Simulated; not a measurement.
# Sb6In6, a composed functional: a self-consistent calculation at fixed positions

Program: an electronic-structure code (development build), plane waves with its own PAW datasets. The cell is a slab in vacuum. It was generated, and needn't be a real material.

## Input

Lengths are in Å, energies in eV and positions fractional. Keys for the starting density, mixing and convergence are left out.

```yaml
crystal:
  lattice:
    - [3.040281, 0.0, 0.0]
    - [0.100868, 5.767984, 0.0]
    - [0.0, 0.0, 30.44660676]
  atoms:
    - { symbol: Sb, position: [0.076788, 0.981331, 0.27917725] }
    - { symbol: Sb, position: [0.177276, 0.981096, 0.45468801] }
    - { symbol: Sb, position: [0.049782, 0.932243, 0.63118958] }
    - { symbol: Sb, position: [0.873529, 0.476717, 0.36451441] }
    - { symbol: Sb, position: [0.839655, 0.463693, 0.54283166] }
    - { symbol: Sb, position: [0.769771, 0.410818, 0.72082275] }
    - { symbol: In, position: [0.942728, 0.97474, 0.37016815] }
    - { symbol: In, position: [0.03808, 0.935307, 0.549736] }
    - { symbol: In, position: [0.035266, 0.945314, 0.71956741] }
    - { symbol: In, position: [0.03965, 0.470076, 0.28032071] }
    - { symbol: In, position: [0.983661, 0.412135, 0.46149659] }
    - { symbol: In, position: [0.998785, 0.432208, 0.62902214] }
kpoints:
  mp_grid: { grid: [6, 3, 1], shift: [0.0, 0.0, 0.0] }
magnetization:
  spin_polarized: false
scf:
  occupations: { method: cold, width: 0.1406 }
  lower_state_search: "off"
hamiltonian:
  pseudopotentials: { kind: paw }
  xc: { exchange: r2scan, correlation: pbe }
efield:
  axis: 3
  dipole_correction: true
basis:
  ecutwfc: 500
```

## Result

- Free energy: -72656.6356 eV per cell, -6054.7196 eV per atom (its zero depends on the PAW datasets)
- Energy extrapolated to zero smearing: -72656.6319 eV per cell
- Valence electrons: 168
- k-points at the start of the run: 10
- Spin: not polarised

Electrons near each atom are the smooth valence density's integral over a sphere (radii in Å: Sb 1.40, In 1.40). The spheres may overlap, only waves up to 11 Å⁻¹ are summed, and the values aren't ionic charges.

| Atom | Electrons |
|---|---|
| Sb 1 | 13.13 |
| Sb 2 | 13.29 |
| Sb 3 | 13.37 |
| Sb 4 | 13.24 |
| Sb 5 | 13.35 |
| Sb 6 | 13.10 |
| In 7 | 11.60 |
| In 8 | 11.67 |
| In 9 | 11.49 |
| In 10 | 11.54 |
| In 11 | 11.71 |
| In 12 | 11.58 |

Long-wave Fourier components of the smooth valence density, as its integral over the cell times exp(-iG·r), in electrons:

| h k l | d, Å | Re | Im |
|---|---|---|---|
| 0 0 1 | 30.447 | -102 | 0.34 |
| 0 0 2 | 15.223 | -8.94 | -1.23 |
| 0 0 3 | 10.149 | 34.2 | 2.38 |
| 0 0 4 | 7.612 | 9.80 | -2.73 |
| 0 0 5 | 6.089 | -21.1 | 1.53 |
| 0 1 0 | 5.768 | 2.21 | -5.76 |
| 0 1 1 | 5.667 | -0.79 | 1.94 |
| 0 1 -1 | 5.667 | -1.33 | 4.00 |
| 0 1 2 | 5.394 | 2.06 | 0.75 |
| 0 1 -2 | 5.394 | -3.62 | 0.40 |
| 0 0 6 | 5.074 | -12.8 | 0.94 |
| 0 1 3 | 5.015 | -4.85 | 0.23 |
| 0 1 -3 | 5.015 | 7.50 | 2.30 |
| 0 1 4 | 4.597 | 3.70 | 0.79 |

This state isn't known to be the ground state.
